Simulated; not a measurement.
# Ba4Bi4Zn2, PBE: a self-consistent calculation at fixed positions

Program: an electronic-structure code (development build), plane waves with its own PAW datasets. The cell is strained, with displaced atoms. It was generated, and needn't be a real material.

## Input

Lengths are in Å, energies in eV and positions fractional. Keys for the starting density, mixing and convergence are left out.

```yaml
crystal:
  lattice:
    - [-0.035599, -0.035763, 6.890671]
    - [6.979982, -3.639166, 3.427731]
    - [6.980573, 3.570279, -3.499667]
  atoms:
    - { symbol: Ba, position: [0.316889, 0.083253, 0.699976] }
    - { symbol: Ba, position: [0.686801, 0.949997, 0.338481] }
    - { symbol: Ba, position: [0.194245, 0.659117, 0.078656] }
    - { symbol: Ba, position: [0.789404, 0.371998, 0.90449] }
    - { symbol: Bi, position: [0.280711, 0.864482, 0.374934] }
    - { symbol: Bi, position: [0.736324, 0.164998, 0.618256] }
    - { symbol: Bi, position: [0.178102, 0.44376, 0.815181] }
    - { symbol: Bi, position: [0.799377, 0.589471, 0.178125] }
    - { symbol: Zn, position: [0.258912, 0.500397, 0.506422] }
    - { symbol: Zn, position: [0.756124, 0.509482, 0.473849] }
kpoints:
  mp_grid: { grid: [4, 3, 3], shift: [0.5, 0.0, 0.5] }
magnetization:
  spin_polarized: false
scf:
  occupations: { method: fermi_dirac, width: 0.0841 }
  lower_state_search: "off"
hamiltonian:
  pseudopotentials: { kind: paw }
  xc: pbe
basis:
  ecutwfc: 420
```

## Result

- Free energy: -80029.1029 eV per cell, -8002.9103 eV per atom (its zero depends on the PAW datasets)
- Energy extrapolated to zero smearing: -80029.0914 eV per cell
- Valence electrons: 124
- k-points at the start of the run: 18
- Spin: not polarised

Electrons near each atom are the smooth valence density's integral over a sphere (radii in Å: Ba 1.40, Bi 1.40, Zn 1.40). The spheres may overlap, only waves up to 11 Å⁻¹ are summed, and the values aren't ionic charges.

| Atom | Electrons |
|---|---|
| Ba 1 | 7.41 |
| Ba 2 | 7.39 |
| Ba 3 | 7.41 |
| Ba 4 | 7.41 |
| Bi 5 | 12.96 |
| Bi 6 | 13.00 |
| Bi 7 | 13.03 |
| Bi 8 | 13.06 |
| Zn 9 | 11.19 |
| Zn 10 | 11.30 |

Long-wave Fourier components of the smooth valence density, as its integral over the cell times exp(-iG·r), in electrons:

| h k l | d, Å | Re | Im |
|---|---|---|---|
| 0 1 1 | 6.980 | 24.3 | 0.46 |
| 0 1 0 | 6.406 | -25.4 | 1.17 |
| 0 0 1 | 6.355 | -23.0 | -0.08 |
| 1 0 -1 | 6.204 | 1.81 | -3.24 |
| 1 1 0 | 6.153 | -3.59 | -1.15 |
| 1 1 -1 | 4.995 | 5.37 | -0.67 |
| 1 0 0 | 4.944 | 3.95 | 1.03 |
| 1 0 -2 | 4.063 | -16.4 | 2.52 |
| 1 -1 -1 | 4.062 | 20.8 | 0.19 |
| 1 2 0 | 4.061 | 20.5 | -4.00 |
| 1 1 1 | 4.007 | -22.1 | 0.62 |
| 0 2 1 | 3.921 | -13.8 | -1.48 |
| 0 1 2 | 3.886 | -20.0 | 0.96 |
| 1 -1 -2 | 3.875 | 0.51 | 4.53 |

This state isn't known to be the ground state.
